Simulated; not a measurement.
# Bi2Cd2I2Se4, r2SCAN: a self-consistent calculation at fixed positions

Program: an electronic-structure code (development build), plane waves with its own PAW datasets. The cell is strained, with displaced atoms. It was generated, and needn't be a real material.

## Input

Lengths are in Å, energies in eV and positions fractional. Keys for the starting density, mixing and convergence are left out.

```yaml
crystal:
  lattice:
    - [0.017121, 4.298303, 0.028402]
    - [6.817359, -2.121259, 0.114477]
    - [-0.035561, -0.068412, -10.167023]
  atoms:
    - { symbol: Bi, position: [0.295089, 0.56559, 0.328163] }
    - { symbol: Bi, position: [0.741738, 0.468356, 0.708473] }
    - { symbol: Cd, position: [0.00639, 0.001121, 0.508282] }
    - { symbol: Cd, position: [0.013006, 0.996857, 0.005029] }
    - { symbol: I, position: [0.366834, 0.695999, 0.926215] }
    - { symbol: I, position: [0.671828, 0.268385, 0.092764] }
    - { symbol: Se, position: [0.915727, 0.851301, 0.246111] }
    - { symbol: Se, position: [0.09563, 0.163017, 0.733406] }
    - { symbol: Se, position: [0.293642, 0.743252, 0.549335] }
    - { symbol: Se, position: [0.638765, 0.312117, 0.453427] }
kpoints:
  mp_grid: { grid: [5, 3, 2], shift: [0.5, 0.0, 0.5] }
magnetization:
  spin_polarized: false
scf:
  occupations: { method: gaussian, width: 0.0186 }
  lower_state_search: "off"
hamiltonian:
  pseudopotentials: { kind: paw }
  xc: r2scan
basis:
  ecutwfc: 500
```

## Result

- Free energy: -78331.7848 eV per cell, -7833.1785 eV per atom (its zero depends on the PAW datasets)
- Energy extrapolated to zero smearing: -78331.7848 eV per cell
- Valence electrons: 168
- k-points at the start of the run: 15
- Spin: not polarised

Electrons near each atom are the smooth valence density's integral over a sphere (radii in Å: Bi 1.40, Cd 1.40, I 1.40, Se 1.40). The spheres may overlap, only waves up to 11 Å⁻¹ are summed, and the values aren't ionic charges.

| Atom | Electrons |
|---|---|
| Bi 1 | 12.66 |
| Bi 2 | 12.56 |
| Cd 3 | 18.69 |
| Cd 4 | 18.56 |
| I 5 | 15.10 |
| I 6 | 15.13 |
| Se 7 | 14.97 |
| Se 8 | 14.99 |
| Se 9 | 15.13 |
| Se 10 | 14.99 |

Long-wave Fourier components of the smooth valence density, as its integral over the cell times exp(-iG·r), in electrons:

| h k l | d, Å | Re | Im |
|---|---|---|---|
| 0 0 1 | 10.164 | -12.9 | 0.01 |
| 0 1 0 | 6.825 | 15.5 | 2.41 |
| 0 1 -1 | 5.726 | -0.25 | 1.90 |
| 0 1 1 | 5.609 | 15.7 | -2.64 |
| 0 0 2 | 5.082 | 26.9 | -4.60 |
| 0 1 -2 | 4.120 | 36.7 | 14.4 |
| 1 0 0 | 4.109 | 23.7 | -3.08 |
| 1 -1 0 | 4.090 | 17.6 | -5.35 |
| 0 1 2 | 4.033 | 10.2 | -8.73 |
| 1 0 -1 | 3.835 | -12.7 | 2.91 |
| 1 -1 -1 | 3.802 | 8.59 | 6.06 |
| 1 -1 1 | 3.787 | -1.99 | 7.70 |
| 1 0 1 | 3.784 | 11.5 | 7.73 |
| 0 2 0 | 3.413 | -5.48 | 0.90 |

This state isn't known to be the ground state.
